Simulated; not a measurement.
# Si2Fe2Y, a composed functional: a self-consistent calculation at fixed positions

Program: an electronic-structure code (development build), plane waves with its own PAW datasets. The cell is a known structure type with other elements put in, at an estimated volume. It was generated, and needn't be a real material.

## Input

Lengths are in Å, energies in eV and positions fractional. Keys for the starting density, mixing and convergence are left out.

```yaml
crystal:
  lattice:
    - [0.0, 3.91391067, 0.0]
    - [3.91391067, 0.0, 0.0]
    - [1.95695533, 1.95695533, -5.21505645]
  atoms:
    - { symbol: Si, position: [0.375, 0.375, 0.25] }
    - { symbol: Si, position: [0.625, 0.625, 0.75] }
    - { symbol: Fe, position: [0.75, 0.25, 0.5] }
    - { symbol: Fe, position: [0.25, 0.75, 0.5] }
    - { symbol: "Y", position: [0.0, 0.0, 0.0] }
kpoints:
  mp_grid: { grid: [5, 5, 4], shift: [0.0, 0.0, 0.0] }
magnetization:
  spin_polarized: false
scf:
  occupations: { method: tetrahedron }
  lower_state_search: "off"
hamiltonian:
  pseudopotentials: { kind: paw }
  xc: { exchange: { rpbe: 0.11, slater: 0.89 }, correlation: vwn5 }
basis:
  ecutwfc: 420
```

## Result

- Free energy: -13854.3320 eV per cell, -2770.8664 eV per atom (its zero depends on the PAW datasets)
- Valence electrons: 51
- k-points at the start of the run: 33
- Spin: not polarised

Electrons near each atom are the smooth valence density's integral over a sphere (radii in Å: Si 1.40, Fe 1.40, Y 1.40). The spheres may overlap, only waves up to 11 Å⁻¹ are summed, and the values aren't ionic charges.

| Atom | Electrons |
|---|---|
| Si 1 | 3.71 |
| Si 2 | 3.71 |
| Fe 3 | 15.98 |
| Fe 4 | 15.98 |
| Y 5 | 8.88 |

Long-wave Fourier components of the smooth valence density, as its integral over the cell times exp(-iG·r), in electrons:

| h k l | d, Å | Re | Im |
|---|---|---|---|
| 0 0 1 | 5.215 | -20.2 | 0.00 |
| 0 1 0 | 3.664 | 4.02 | 0.00 |
| 1 0 0 | 3.664 | 4.02 | 0.00 |
| 0 1 1 | 3.664 | 4.02 | 0.00 |
| 1 0 1 | 3.664 | 4.02 | 0.00 |
| 1 -1 0 | 2.768 | -15.4 | 0.00 |
| 1 1 1 | 2.768 | -15.4 | 0.00 |
| 0 0 2 | 2.607 | 23.9 | 0.00 |
| 0 1 -1 | 2.599 | 5.32 | 0.00 |
| 1 0 -1 | 2.599 | 5.32 | 0.00 |
| 0 1 2 | 2.599 | 5.32 | 0.00 |
| 1 0 2 | 2.599 | 5.32 | 0.00 |
| 1 1 0 | 2.445 | 23.9 | 0.00 |
| 1 1 2 | 2.445 | 23.9 | 0.00 |

This state isn't known to be the ground state.
